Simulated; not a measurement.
# Bi2O4ClEu, PBE: a self-consistent calculation at fixed positions

Program: an electronic-structure code (development build), plane waves with its own PAW datasets. The cell is strained, with displaced atoms. It was generated, and needn't be a real material. It carries a charge of -1 e.

## Input

Lengths are in Å, energies in eV and positions fractional. Keys for the starting density, mixing and convergence are left out.

```yaml
crystal:
  lattice:
    - [3.975707, -0.005147, 0.006159]
    - [-0.005147, 3.866747, -0.032732]
    - [0.014178, -0.075344, 8.725079]
  atoms:
    - { symbol: Bi, position: [0.495745, 0.506167, 0.718443] }
    - { symbol: Bi, position: [0.483389, 0.51421, 0.279408] }
    - { symbol: O, position: [0.491816, 0.98663, 0.833976] }
    - { symbol: O, position: [0.00649, 0.478949, 0.84822] }
    - { symbol: O, position: [0.490812, 0.012537, 0.156301] }
    - { symbol: O, position: [0.008864, 0.502486, 0.150071] }
    - { symbol: Cl, position: [0.029851, 0.995033, 0.493271] }
    - { symbol: Eu, position: [0.029466, 0.999749, 0.011351] }
kpoints:
  mp_grid: { grid: [5, 5, 2], shift: [0.0, 0.0, 0.0] }
magnetization:
  spin_polarized: true
scf:
  occupations: { method: gaussian, width: 0.0434 }
hamiltonian:
  pseudopotentials: { kind: paw }
  xc: pbe
total_charge: -1
basis:
  ecutwfc: 420
```

## Result

- Free energy: -36901.4708 eV per cell, -4612.6839 eV per atom (its zero depends on the PAW datasets)
- Energy extrapolated to zero smearing: -36901.4665 eV per cell
- Valence electrons: 79
- k-points at the start of the run: 26
- Spin: collinear
- Total spin moment of the cell: about 6.5 μB

Electrons near each atom are the smooth valence density's integral over a sphere (radii in Å: Bi 1.40, O 0.95, Cl 1.28, Eu 1.40). The spheres may overlap, only waves up to 11 Å⁻¹ are summed, and the values aren't ionic charges. The spin moments are the program's own, from other spheres that don't overlap.

| Atom | Electrons | Spin moment, μB |
|---|---|---|
| Bi 1 | 12.87 | 0.00 |
| Bi 2 | 12.86 | 0.00 |
| O 3 | 5.73 | -0.01 |
| O 4 | 5.69 | -0.02 |
| O 5 | 5.75 | -0.01 |
| O 6 | 5.74 | -0.02 |
| Cl 7 | 6.25 | 0.00 |
| Eu 8 | 15.08 | 6.19 |

Long-wave Fourier components of the smooth valence density, as the integral over the cell of the density times exp(-iG·r), in electrons:

| h k l | d, Å | Re | Im |
|---|---|---|---|
| 0 0 1 | 8.724 | 16.9 | -1.16 |
| 0 0 2 | 4.362 | -10.1 | -1.93 |
| 1 0 0 | 3.976 | -3.37 | -5.45 |
| 0 1 0 | 3.866 | -3.04 | 0.83 |
| 1 0 1 | 3.622 | 9.99 | -2.71 |
| 1 0 -1 | 3.614 | 11.9 | -0.47 |
| 0 1 -1 | 3.557 | 9.49 | 0.14 |
| 0 1 1 | 3.513 | 10.2 | -1.46 |
| 1 0 2 | 2.943 | 27.8 | -1.73 |
| 1 0 -2 | 2.934 | 27.9 | -0.51 |
| 0 1 -2 | 2.918 | 26.0 | 0.38 |
| 0 0 3 | 2.908 | -3.18 | -3.24 |
| 0 1 2 | 2.869 | 25.1 | -1.63 |
| 1 -1 0 | 2.775 | 9.20 | -0.06 |

This state isn't known to be the ground state.
